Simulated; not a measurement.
# ClSi2Ni2, r2SCAN: a self-consistent calculation at fixed positions

Program: an electronic-structure code (development build), plane waves with its own PAW datasets. The cell is a known structure type with other elements put in, at an estimated volume. It was generated, and needn't be a real material.

## Input

Lengths are in Å, energies in eV and positions fractional. Keys for the starting density, mixing and convergence are left out.

```yaml
crystal:
  lattice:
    - [0.0, 3.85639, 0.0]
    - [3.85639, 0.0, 0.0]
    - [1.928195, 1.928195, -4.977314]
  atoms:
    - { symbol: Cl, position: [0.0, 0.0, 0.0] }
    - { symbol: Si, position: [0.38, 0.38, 0.24] }
    - { symbol: Si, position: [0.62, 0.62, 0.76] }
    - { symbol: Ni, position: [0.75, 0.25, 0.5] }
    - { symbol: Ni, position: [0.25, 0.75, 0.5] }
kpoints:
  mp_grid: { grid: [5, 5, 4], shift: [0.0, 0.0, 0.0] }
magnetization:
  spin_polarized: false
scf:
  occupations: { method: fermi_dirac }
  lower_state_search: "off"
hamiltonian:
  pseudopotentials: { kind: paw }
  xc: r2scan
basis:
  ecutwfc: 500
```

## Result

- Free energy: -14052.0366 eV per cell, -2810.4073 eV per atom (its zero depends on the PAW datasets)
- Energy extrapolated to zero smearing: -14051.9837 eV per cell
- Valence electrons: 51
- k-points at the start of the run: 33
- Spin: not polarised

Electrons near each atom are the smooth valence density's integral over a sphere (radii in Å: Cl 1.28, Si 1.40, Ni 1.38). The spheres may overlap, only waves up to 11 Å⁻¹ are summed, and the values aren't ionic charges.

| Atom | Electrons |
|---|---|
| Cl 1 | 6.18 |
| Si 2 | 3.49 |
| Si 3 | 3.49 |
| Ni 4 | 17.88 |
| Ni 5 | 17.88 |

Long-wave Fourier components of the smooth valence density, as its integral over the cell times exp(-iG·r), in electrons:

| h k l | d, Å | Re | Im |
|---|---|---|---|
| 0 0 1 | 4.977 | -26.5 | 0.00 |
| 0 1 0 | 3.596 | 2.01 | 0.00 |
| 0 1 1 | 3.596 | 2.01 | 0.00 |
| 1 0 0 | 3.596 | 2.01 | 0.00 |
| 1 0 1 | 3.596 | 2.01 | 0.00 |
| 1 1 1 | 2.727 | -21.3 | 0.00 |
| 1 -1 0 | 2.727 | -21.3 | 0.00 |
| 0 1 2 | 2.515 | 3.29 | 0.00 |
| 0 1 -1 | 2.515 | 3.29 | 0.00 |
| 1 0 2 | 2.515 | 3.29 | 0.00 |
| 1 0 -1 | 2.515 | 3.29 | 0.00 |
| 0 0 2 | 2.489 | 26.3 | 0.00 |
| 1 1 0 | 2.392 | 26.3 | 0.00 |
| 1 1 2 | 2.392 | 26.3 | 0.00 |

This state isn't known to be the ground state.
